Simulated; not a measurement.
# Na2MgB2O6, PBE: a self-consistent calculation at fixed positions

Program: an electronic-structure code (development build), plane waves with its own PAW datasets. The cell is a known structure type with other elements put in, then strained and with its atoms displaced. It was generated, and needn't be a real material.

## Input

Lengths are in Å, energies in eV and positions fractional. Keys for the starting density, mixing and convergence are left out.

```yaml
crystal:
  lattice:
    - [2.406452, 4.28109, 0.063054]
    - [-2.51124, 4.341589, -0.033182]
    - [0.141439, -2.855136, 5.462782]
  atoms:
    - { symbol: Na, position: [0.202904, 0.193912, 0.607513] }
    - { symbol: Na, position: [0.784092, 0.819073, 0.386177] }
    - { symbol: Mg, position: [0.003108, 3.0e-06, 0.984588] }
    - { symbol: B, position: [0.575881, 0.574959, 0.771849] }
    - { symbol: B, position: [0.406669, 0.395705, 0.213358] }
    - { symbol: O, position: [0.790917, 0.303967, 0.765483] }
    - { symbol: O, position: [0.663785, 0.792582, 0.762574] }
    - { symbol: O, position: [0.309816, 0.677624, 0.766385] }
    - { symbol: O, position: [0.213693, 0.688625, 0.230821] }
    - { symbol: O, position: [0.317578, 0.21318, 0.204667] }
    - { symbol: O, position: [0.677546, 0.350993, 0.23039] }
kpoints:
  mp_grid: { grid: [4, 4, 4], shift: [0.5, 0.5, 0.5] }
magnetization:
  spin_polarized: false
scf:
  occupations: { method: fermi_dirac, width: 0.0272 }
  lower_state_search: "off"
hamiltonian:
  pseudopotentials: { kind: paw }
  xc: pbe
basis:
  ecutwfc: 420
```

## Result

- Free energy: -8614.8271 eV per cell, -783.1661 eV per atom (its zero depends on the PAW datasets)
- Energy extrapolated to zero smearing: -8614.8105 eV per cell
- Valence electrons: 70
- k-points at the start of the run: 32
- Spin: not polarised

Electrons near each atom are the smooth valence density's integral over a sphere (radii in Å: Na 1.40, Mg 1.40, B 1.15, O 0.95). The spheres may overlap, only waves up to 11 Å⁻¹ are summed, and the values aren't ionic charges.

| Atom | Electrons |
|---|---|
| Na 1 | 8.34 |
| Na 2 | 8.33 |
| Mg 3 | 9.53 |
| B 4 | 7.48 |
| B 5 | 7.89 |
| O 6 | 6.00 |
| O 7 | 5.76 |
| O 8 | 6.11 |
| O 9 | 5.88 |
| O 10 | 6.04 |
| O 11 | 5.97 |

Long-wave Fourier components of the smooth valence density, as its integral over the cell times exp(-iG·r), in electrons:

| h k l | d, Å | Re | Im |
|---|---|---|---|
| 0 0 1 | 5.470 | 1.70 | 0.91 |
| 1 1 -1 | 4.161 | 1.76 | -1.22 |
| 0 1 0 | 4.142 | 4.16 | -0.21 |
| 1 0 0 | 4.128 | 2.12 | -0.65 |
| 0 1 -1 | 3.868 | 4.50 | -2.09 |
| 1 1 0 | 3.828 | 6.35 | -0.79 |
| 1 0 -1 | 3.700 | 5.39 | -2.07 |
| 1 0 1 | 2.999 | 1.90 | -0.23 |
| 1 1 -2 | 2.960 | 1.62 | -2.42 |
| 0 1 1 | 2.929 | 1.07 | 0.55 |
| 0 0 2 | 2.735 | -17.4 | -0.76 |
| 0 1 -2 | 2.651 | 28.8 | -3.00 |
| 1 1 1 | 2.621 | 26.7 | 1.50 |
| 1 0 -2 | 2.546 | 27.9 | -2.26 |

This state isn't known to be the ground state.
